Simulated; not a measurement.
# AgTl, r2SCAN: a self-consistent calculation at fixed positions

Program: an electronic-structure code (development build), plane waves with its own PAW datasets. The cell is a known structure type with other elements put in, then strained and with its atoms displaced. It was generated, and needn't be a real material.

## Input

Lengths are in Å, energies in eV and positions fractional. Keys for the starting density, mixing and convergence are left out.

```yaml
crystal:
  lattice:
    - [3.685955, 0.0239, -0.036812]
    - [0.0239, 3.69269, 0.018375]
    - [-0.036812, 0.018375, 3.690786]
  atoms:
    - { symbol: Ag, position: [0.012722, 0.955135, 0.01614] }
    - { symbol: Tl, position: [0.517144, 0.469431, 0.474166] }
kpoints:
  mp_grid: { grid: [5, 5, 5], shift: [0.0, 0.0, 0.5] }
magnetization:
  spin_polarized: false
scf:
  occupations: { method: fermi_dirac }
  lower_state_search: "off"
hamiltonian:
  pseudopotentials: { kind: paw }
  xc: r2scan
basis:
  ecutwfc: 500
```

## Result

- Free energy: -19062.1684 eV per cell, -9531.0842 eV per atom (its zero depends on the PAW datasets)
- Energy extrapolated to zero smearing: -19062.1568 eV per cell
- Valence electrons: 32
- k-points at the start of the run: 63
- Spin: not polarised

Electrons near each atom are the smooth valence density's integral over a sphere (radii in Å: Ag 1.40, Tl 1.40). The spheres may overlap, only waves up to 11 Å⁻¹ are summed, and the values aren't ionic charges.

| Atom | Electrons |
|---|---|
| Ag 1 | 17.93 |
| Tl 2 | 11.25 |

Long-wave Fourier components of the smooth valence density, as its integral over the cell times exp(-iG·r), in electrons:

| h k l | d, Å | Re | Im |
|---|---|---|---|
| 0 1 0 | 3.692 | 5.59 | 2.40 |
| 0 0 1 | 3.690 | 6.00 | -2.82 |
| 1 0 0 | 3.685 | 6.01 | -0.25 |
| 1 0 -1 | 2.634 | 17.1 | -1.32 |
| 1 1 0 | 2.626 | 17.0 | 2.78 |
| 0 1 1 | 2.623 | 16.7 | 4.08 |
| 0 1 -1 | 2.597 | 16.2 | 4.39 |
| 1 -1 0 | 2.591 | 16.0 | -5.69 |
| 1 0 1 | 2.582 | 16.8 | -1.71 |
| 1 1 -1 | 2.147 | 4.44 | 3.09 |
| 1 -1 -1 | 2.142 | 4.99 | -0.43 |
| 1 1 1 | 2.132 | 4.91 | -0.14 |
| 1 -1 1 | 2.100 | 3.87 | -3.43 |
| 0 2 0 | 1.846 | 9.34 | 5.22 |

This state isn't known to be the ground state.
